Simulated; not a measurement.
# Hf2Si2Se2, a composed functional: a self-consistent calculation at fixed positions

Program: an electronic-structure code (development build), plane waves with its own PAW datasets. The cell matches entry 1538433 of the Crystallography Open Database, at 1.004 times its volume per atom.

## Input

Lengths are in Å, energies in eV and positions fractional. Keys for the starting density, mixing and convergence are left out.

```yaml
crystal:
  lattice:
    - [3.634737, 0.0, 0.0]
    - [0.0, 3.634737, 0.0]
    - [0.0, 0.0, 8.330857]
  atoms:
    - { symbol: Hf, position: [0.0, 0.5, 0.259] }
    - { symbol: Hf, position: [0.5, 0.0, 0.741] }
    - { symbol: Si, position: [0.0, 0.0, 0.0] }
    - { symbol: Si, position: [0.5, 0.5, 0.0] }
    - { symbol: Se, position: [0.0, 0.5, 0.615] }
    - { symbol: Se, position: [0.5, 0.0, 0.385] }
kpoints:
  mp_grid: { grid: [5, 5, 2], shift: [0.5, 0.5, 0.0] }
magnetization:
  spin_polarized: false
scf:
  occupations: { method: gaussian, width: 0.1351 }
  lower_state_search: "off"
hamiltonian:
  pseudopotentials: { kind: paw }
  xc: { exchange: r2scan, correlation: pbe }
basis:
  ecutwfc: 500
```

## Result

- Free energy: -43702.1920 eV per cell, -7283.6987 eV per atom (its zero depends on the PAW datasets)
- Energy extrapolated to zero smearing: -43702.1800 eV per cell
- Valence electrons: 92
- k-points at the start of the run: 12
- Spin: not polarised

Electrons near each atom are the smooth valence density's integral over a sphere (radii in Å: Hf 1.40, Si 1.40, Se 1.40). The spheres may overlap, only waves up to 11 Å⁻¹ are summed, and the values aren't ionic charges.

| Atom | Electrons |
|---|---|
| Hf 1 | 23.91 |
| Hf 2 | 23.91 |
| Si 3 | 3.55 |
| Si 4 | 3.55 |
| Se 5 | 15.29 |
| Se 6 | 15.29 |

Long-wave Fourier components of the smooth valence density, as its integral over the cell times exp(-iG·r), in electrons:

| h k l | d, Å | Re | Im |
|---|---|---|---|
| 0 0 1 | 8.331 | -18.5 | 0.00 |
| 0 0 2 | 4.165 | -33.6 | 0.00 |
| 0 1 1 | 3.332 | 0.00 | 21.6 |
| 0 1 -1 | 3.332 | 0.00 | -21.6 |
| 1 0 1 | 3.332 | 0.00 | -21.6 |
| 1 0 -1 | 3.332 | 0.00 | 21.6 |
| 0 0 3 | 2.777 | 18.6 | 0.00 |
| 0 1 2 | 2.739 | 0.00 | 16.8 |
| 0 1 -2 | 2.739 | 0.00 | -16.8 |
| 1 0 2 | 2.739 | 0.00 | -16.8 |
| 1 0 -2 | 2.739 | 0.00 | 16.8 |
| 1 1 0 | 2.570 | -49.3 | 0.00 |
| 1 -1 0 | 2.570 | -49.3 | 0.00 |
| 1 1 1 | 2.456 | 16.8 | 0.00 |

This state isn't known to be the ground state.
